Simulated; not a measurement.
# H2Se3, PBE: a self-consistent calculation at fixed positions

Program: an electronic-structure code (development build), plane waves with its own PAW datasets. The cell is a known structure type with other elements put in, then strained and with its atoms displaced. It was generated, and needn't be a real material.

## Input

Lengths are in Å, energies in eV and positions fractional. Keys for the starting density, mixing and convergence are left out.

```yaml
crystal:
  lattice:
    - [1.813878, 3.141412, -0.075044]
    - [-1.779665, 3.121659, -0.03969]
    - [-1.874785, 0.877111, 8.451053]
  atoms:
    - { symbol: H, position: [0.734609, 0.582595, 0.156896] }
    - { symbol: Se, position: [0.809614, 0.341495, 0.449057] }
    - { symbol: Se, position: [0.586057, 0.951766, 0.58237] }
    - { symbol: H, position: [0.245468, 0.504043, 0.73307] }
    - { symbol: Se, position: [0.991586, 0.003144, 0.982216] }
kpoints:
  mp_grid: { grid: [6, 6, 2], shift: [0.0, 0.0, 0.0] }
magnetization:
  spin_polarized: false
scf:
  occupations: { method: fermi_dirac, width: 0.0486 }
  lower_state_search: "off"
hamiltonian:
  pseudopotentials: { kind: paw }
  xc: pbe
basis:
  ecutwfc: 420
```

## Result

- Free energy: -16433.2449 eV per cell, -3286.6490 eV per atom (its zero depends on the PAW datasets)
- Energy extrapolated to zero smearing: -16433.2319 eV per cell
- Valence electrons: 50
- k-points at the start of the run: 40
- Spin: not polarised

Electrons near each atom are the smooth valence density's integral over a sphere (radii in Å: H 0.66, Se 1.40). The spheres may overlap, only waves up to 11 Å⁻¹ are summed, and the values aren't ionic charges.

| Atom | Electrons |
|---|---|
| H 1 | 0.42 |
| Se 2 | 15.29 |
| Se 3 | 15.21 |
| H 4 | 0.49 |
| Se 5 | 14.48 |

Long-wave Fourier components of the smooth valence density, as its integral over the cell times exp(-iG·r), in electrons:

| h k l | d, Å | Re | Im |
|---|---|---|---|
| 0 0 1 | 8.447 | -11.9 | 4.56 |
| 0 0 2 | 4.223 | 28.3 | -1.41 |
| 1 1 0 | 3.120 | 6.55 | -5.92 |
| 1 0 0 | 3.093 | 5.54 | 16.4 |
| 0 1 1 | 3.079 | 2.98 | 13.9 |
| 1 0 -1 | 3.064 | 13.7 | -9.04 |
| 0 1 0 | 3.014 | 14.1 | -5.82 |
| 1 1 1 | 3.013 | 8.55 | 0.34 |
| 1 1 -1 | 2.848 | 18.2 | 11.6 |
| 0 0 3 | 2.816 | 3.15 | 4.56 |
| 0 1 2 | 2.784 | 19.3 | -14.6 |
| 1 0 1 | 2.768 | 15.5 | -17.0 |
| 1 0 -2 | 2.706 | 9.25 | -0.74 |
| 0 1 -1 | 2.647 | 10.4 | -1.93 |

This state isn't known to be the ground state.
